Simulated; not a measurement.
# Br8PHg2Rb2, a composed functional: a self-consistent calculation at fixed positions

Program: an electronic-structure code (development build), plane waves with its own PAW datasets. The cell is a known structure type with other elements put in, at an estimated volume. It was generated, and needn't be a real material.

## Input

Lengths are in Å, energies in eV and positions fractional. Keys for the starting density, mixing and convergence are left out.

```yaml
crystal:
  lattice:
    - [5.91382, 3.541206, 0.0]
    - [5.91382, -3.541206, 0.0]
    - [3.412491, 0.0, -9.636572]
  atoms:
    - { symbol: Br, position: [0.9144, 0.9144, 0.695] }
    - { symbol: Br, position: [0.0856, 0.0856, 0.305] }
    - { symbol: P, position: [0.0, 0.0, 0.0] }
    - { symbol: Br, position: [0.3484, 0.3484, 0.4979] }
    - { symbol: Br, position: [0.6516, 0.6516, 0.5021] }
    - { symbol: Br, position: [0.8968, 0.373, 0.8663] }
    - { symbol: Br, position: [0.627, 0.1032, 0.1337] }
    - { symbol: Br, position: [0.1032, 0.627, 0.1337] }
    - { symbol: Br, position: [0.373, 0.8968, 0.8663] }
    - { symbol: Hg, position: [0.1321, 0.1321, 0.6074] }
    - { symbol: Hg, position: [0.8679, 0.8679, 0.3926] }
    - { symbol: Rb, position: [0.3973, 0.3973, 0.8335] }
    - { symbol: Rb, position: [0.6027, 0.6027, 0.1665] }
kpoints:
  mp_grid: { grid: [3, 3, 2], shift: [0.0, 0.0, 0.0] }
magnetization:
  spin_polarized: false
scf:
  occupations: { method: fermi_dirac, width: 0.0269 }
  lower_state_search: "off"
hamiltonian:
  pseudopotentials: { kind: paw }
  xc: { exchange: slater, correlation: lda }
total_charge: -1
basis:
  ecutwfc: 420
```

## Result

- Free energy: -55666.6375 eV per cell, -4282.0490 eV per atom (its zero depends on the PAW datasets)
- Energy extrapolated to zero smearing: -55666.6315 eV per cell
- Valence electrons: 120
- k-points at the start of the run: 8
- Spin: not polarised

Electrons near each atom are the smooth valence density's integral over a sphere (radii in Å: Br 1.40, P 1.39, Hg 1.40, Rb 1.40). The spheres may overlap, only waves up to 11 Å⁻¹ are summed, and the values aren't ionic charges.

| Atom | Electrons |
|---|---|
| Br 1 | 6.10 |
| Br 2 | 6.10 |
| P 3 | 4.54 |
| Br 4 | 6.11 |
| Br 5 | 6.11 |
| Br 6 | 6.14 |
| Br 7 | 6.14 |
| Br 8 | 6.14 |
| Br 9 | 6.14 |
| Hg 10 | 18.63 |
| Hg 11 | 18.63 |
| Rb 12 | 7.45 |
| Rb 13 | 7.45 |

Long-wave Fourier components of the smooth valence density, as its integral over the cell times exp(-iG·r), in electrons:

| h k l | d, Å | Re | Im |
|---|---|---|---|
| 0 0 1 | 9.637 | -16.9 | 0.00 |
| 0 1 0 | 5.978 | 20.4 | 0.00 |
| 1 0 0 | 5.978 | 20.4 | 0.00 |
| 1 1 1 | 5.724 | 25.4 | 0.00 |
| 1 1 0 | 5.575 | 3.28 | 0.00 |
| 0 1 1 | 5.544 | 2.43 | 0.00 |
| 1 0 1 | 5.544 | 2.43 | 0.00 |
| 0 0 2 | 4.818 | 4.28 | 0.00 |
| 0 1 -1 | 4.716 | -32.7 | 0.00 |
| 1 0 -1 | 4.716 | -32.7 | 0.00 |
| 1 1 2 | 4.455 | -22.5 | 0.00 |
| 1 1 -1 | 4.250 | -8.84 | 0.00 |
| 0 1 2 | 4.130 | -11.1 | 0.00 |
| 1 0 2 | 4.130 | -11.1 | 0.00 |

This state isn't known to be the ground state.
